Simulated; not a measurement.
# Cd4O4, PBE: a self-consistent calculation at fixed positions

Program: an electronic-structure code (development build), plane waves with its own PAW datasets. The cell is strained, with displaced atoms. It was generated, and needn't be a real material.

## Input

Lengths are in Å, energies in eV and positions fractional. Keys for the starting density, mixing and convergence are left out.

```yaml
crystal:
  lattice:
    - [-4.811721, 0.012534, -0.003747]
    - [0.003747, 0.002117, 4.732561]
    - [-2.416521, 4.817215, 2.366524]
  atoms:
    - { symbol: Cd, position: [0.002513, 0.000959, 0.017303] }
    - { symbol: Cd, position: [0.524253, 0.489607, 0.011464] }
    - { symbol: Cd, position: [0.280606, 0.744618, 0.496734] }
    - { symbol: Cd, position: [0.770234, 0.274553, 0.459597] }
    - { symbol: O, position: [0.254084, 0.227781, 0.506539] }
    - { symbol: O, position: [0.760234, 0.744424, 0.501762] }
    - { symbol: O, position: [0.002995, 0.493647, 0.997309] }
    - { symbol: O, position: [0.500353, 0.004541, 0.999762] }
kpoints:
  mp_grid: { grid: [4, 4, 4], shift: [0.0, 0.0, 0.5] }
magnetization:
  spin_polarized: false
scf:
  occupations: { method: fermi_dirac }
  lower_state_search: "off"
hamiltonian:
  pseudopotentials: { kind: paw }
  xc: pbe
basis:
  ecutwfc: 420
```

## Result

- Free energy: -35285.4661 eV per cell, -4410.6833 eV per atom (its zero depends on the PAW datasets)
- Energy extrapolated to zero smearing: -35285.4552 eV per cell
- Valence electrons: 104
- k-points at the start of the run: 32
- Spin: not polarised

Electrons near each atom are the smooth valence density's integral over a sphere (radii in Å: Cd 1.40, O 0.95). The spheres may overlap, only waves up to 11 Å⁻¹ are summed, and the values aren't ionic charges.

| Atom | Electrons |
|---|---|
| Cd 1 | 18.66 |
| Cd 2 | 18.65 |
| Cd 3 | 18.65 |
| Cd 4 | 18.67 |
| O 5 | 5.55 |
| O 6 | 5.56 |
| O 7 | 5.59 |
| O 8 | 5.54 |

Long-wave Fourier components of the smooth valence density, as its integral over the cell times exp(-iG·r), in electrons:

| h k l | d, Å | Re | Im |
|---|---|---|---|
| 0 0 1 | 4.810 | 0.40 | -7.19 |
| 1 0 1 | 4.312 | 5.01 | 1.48 |
| 1 0 0 | 4.294 | -0.66 | 2.26 |
| 0 1 1 | 4.248 | -1.20 | -2.25 |
| 0 1 0 | 4.245 | -2.40 | -1.27 |
| 1 -1 0 | 3.377 | -0.05 | -1.53 |
| 1 1 1 | 3.371 | -0.17 | -1.67 |
| 1 -1 1 | 2.768 | 32.7 | -2.81 |
| 1 1 2 | 2.766 | 32.8 | -4.60 |
| 1 -1 -1 | 2.760 | 33.0 | -5.43 |
| 1 1 0 | 2.755 | 33.1 | -7.21 |
| 1 0 2 | 2.675 | -6.36 | 0.08 |
| 1 0 -1 | 2.662 | -2.27 | 2.62 |
| 0 1 2 | 2.656 | 3.25 | -1.43 |

This state isn't known to be the ground state.
